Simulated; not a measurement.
# Si2Ir2In, PBE: a self-consistent calculation at fixed positions

Program: an electronic-structure code (development build), plane waves with its own PAW datasets. The cell is a known structure type with other elements put in, then strained and with its atoms displaced. It was generated, and needn't be a real material.

## Input

Lengths are in Å, energies in eV and positions fractional. Keys for the starting density, mixing and convergence are left out.

```yaml
crystal:
  lattice:
    - [-0.00048, 4.004979, -0.001181]
    - [4.011075, -0.00048, 8.0e-06]
    - [2.005288, 2.003712, -4.952669]
  atoms:
    - { symbol: Si, position: [0.374016, 0.366026, 0.244816] }
    - { symbol: Si, position: [0.642191, 0.630728, 0.739715] }
    - { symbol: Ir, position: [0.729118, 0.253759, 0.492013] }
    - { symbol: Ir, position: [0.241054, 0.757163, 0.492231] }
    - { symbol: In, position: [0.000534, 0.007007, 0.004423] }
kpoints:
  mp_grid: { grid: [5, 5, 4], shift: [0.5, 0.0, 0.5] }
magnetization:
  spin_polarized: false
scf:
  occupations: { method: fermi_dirac }
  lower_state_search: "off"
hamiltonian:
  pseudopotentials: { kind: paw }
  xc: pbe
basis:
  ecutwfc: 420
```

## Result

- Free energy: -30741.4148 eV per cell, -6148.2830 eV per atom (its zero depends on the PAW datasets)
- Energy extrapolated to zero smearing: -30741.3805 eV per cell
- Valence electrons: 55
- k-points at the start of the run: 50
- Spin: not polarised

Electrons near each atom are the smooth valence density's integral over a sphere (radii in Å: Si 1.40, Ir 1.40, In 1.40). The spheres may overlap, only waves up to 11 Å⁻¹ are summed, and the values aren't ionic charges.

| Atom | Electrons |
|---|---|
| Si 1 | 4.21 |
| Si 2 | 4.18 |
| Ir 3 | 16.41 |
| Ir 4 | 16.42 |
| In 5 | 11.39 |

Long-wave Fourier components of the smooth valence density, as its integral over the cell times exp(-iG·r), in electrons:

| h k l | d, Å | Re | Im |
|---|---|---|---|
| 0 0 1 | 4.952 | -17.4 | -1.65 |
| 0 1 0 | 3.718 | 6.76 | -0.43 |
| 0 1 1 | 3.718 | 6.02 | -0.79 |
| 1 0 1 | 3.714 | 7.17 | -0.13 |
| 1 0 0 | 3.712 | 5.64 | 0.00 |
| 1 -1 0 | 2.834 | -9.70 | -2.27 |
| 1 1 1 | 2.834 | -9.75 | -2.59 |
| 0 1 -1 | 2.549 | 7.17 | -0.13 |
| 0 1 2 | 2.549 | 7.46 | -0.53 |
| 1 0 2 | 2.548 | 6.63 | -0.48 |
| 1 0 -1 | 2.547 | 7.93 | 0.08 |
| 0 0 2 | 2.476 | 21.0 | 1.13 |
| 1 -1 1 | 2.460 | 21.7 | 2.92 |
| 1 1 2 | 2.460 | 21.8 | 1.88 |

This state isn't known to be the ground state.
